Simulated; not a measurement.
# Fe2O2, LDA: a self-consistent calculation at fixed positions

Program: an electronic-structure code (development build), plane waves with its own PAW datasets. The cell is a known structure type with other elements put in, at an estimated volume. It was generated, and needn't be a real material.

## Input

Lengths are in Å, energies in eV and positions fractional. Keys for the starting density, mixing and convergence are left out.

```yaml
crystal:
  lattice:
    - [4.42648043, 2.21324022, 2.21324022]
    - [2.21324022, 4.42648043, 2.21324022]
    - [2.21324022, 2.21324022, 4.42648043]
  atoms:
    - { symbol: Fe, position: [0.0, 0.0, 0.0], spin: 4.0 }
    - { symbol: Fe, position: [0.5, 0.5, 0.5], spin: 4.0 }
    - { symbol: O, position: [0.25, 0.25, 0.25] }
    - { symbol: O, position: [0.75, 0.75, 0.75] }
kpoints:
  mp_grid: { grid: [7, 7, 7], shift: [0.5, 0.5, 0.5] }
magnetization:
  spin_polarized: true
scf:
  occupations: { method: gaussian, width: 0.0126 }
hamiltonian:
  pseudopotentials: { kind: paw }
  xc: lda
basis:
  ecutwfc: 420
```

## Result

- Free energy: -9947.8901 eV per cell, -2486.9725 eV per atom (its zero depends on the PAW datasets)
- Energy extrapolated to zero smearing: -9947.8899 eV per cell
- Valence electrons: 44
- k-points at the start of the run: 44
- Spin: collinear
- Total spin moment of the cell: about 8.0 μB

Electrons near each atom are the smooth valence density's integral over a sphere (radii in Å: Fe 1.40, O 0.95). The spheres may overlap, only waves up to 11 Å⁻¹ are summed, and the values aren't ionic charges. The spin moments are the program's own, from other spheres that don't overlap.

| Atom | Electrons | Spin moment, μB |
|---|---|---|
| Fe 1 | 15.31 | 3.46 |
| Fe 2 | 15.31 | 3.46 |
| O 3 | 5.59 | 0.32 |
| O 4 | 5.59 | 0.32 |

Long-wave Fourier components of the smooth valence density, as its integral over the cell times exp(-iG·r), in electrons:

| h k l | d, Å | Re | Im |
|---|---|---|---|
| 2 2 2 | 2.556 | 12.7 | 0.00 |
| 0 1 1 | 2.556 | 12.7 | 0.00 |
| 1 0 1 | 2.556 | 12.7 | 0.00 |
| 1 1 0 | 2.556 | 12.7 | 0.00 |
| 1 1 2 | 2.213 | 25.2 | 0.00 |
| 1 2 1 | 2.213 | 25.2 | 0.00 |
| 2 1 1 | 2.213 | 25.2 | 0.00 |
| 3 2 3 | 1.565 | 16.6 | 0.00 |
| 3 3 2 | 1.565 | 16.6 | 0.00 |
| 2 3 3 | 1.565 | 16.6 | 0.00 |
| 0 1 -1 | 1.565 | 16.6 | 0.00 |
| 1 0 -1 | 1.565 | 16.6 | 0.00 |
| 1 -1 0 | 1.565 | 16.6 | 0.00 |
| 4 3 3 | 1.335 | 7.30 | 0.00 |

This state isn't known to be the ground state.
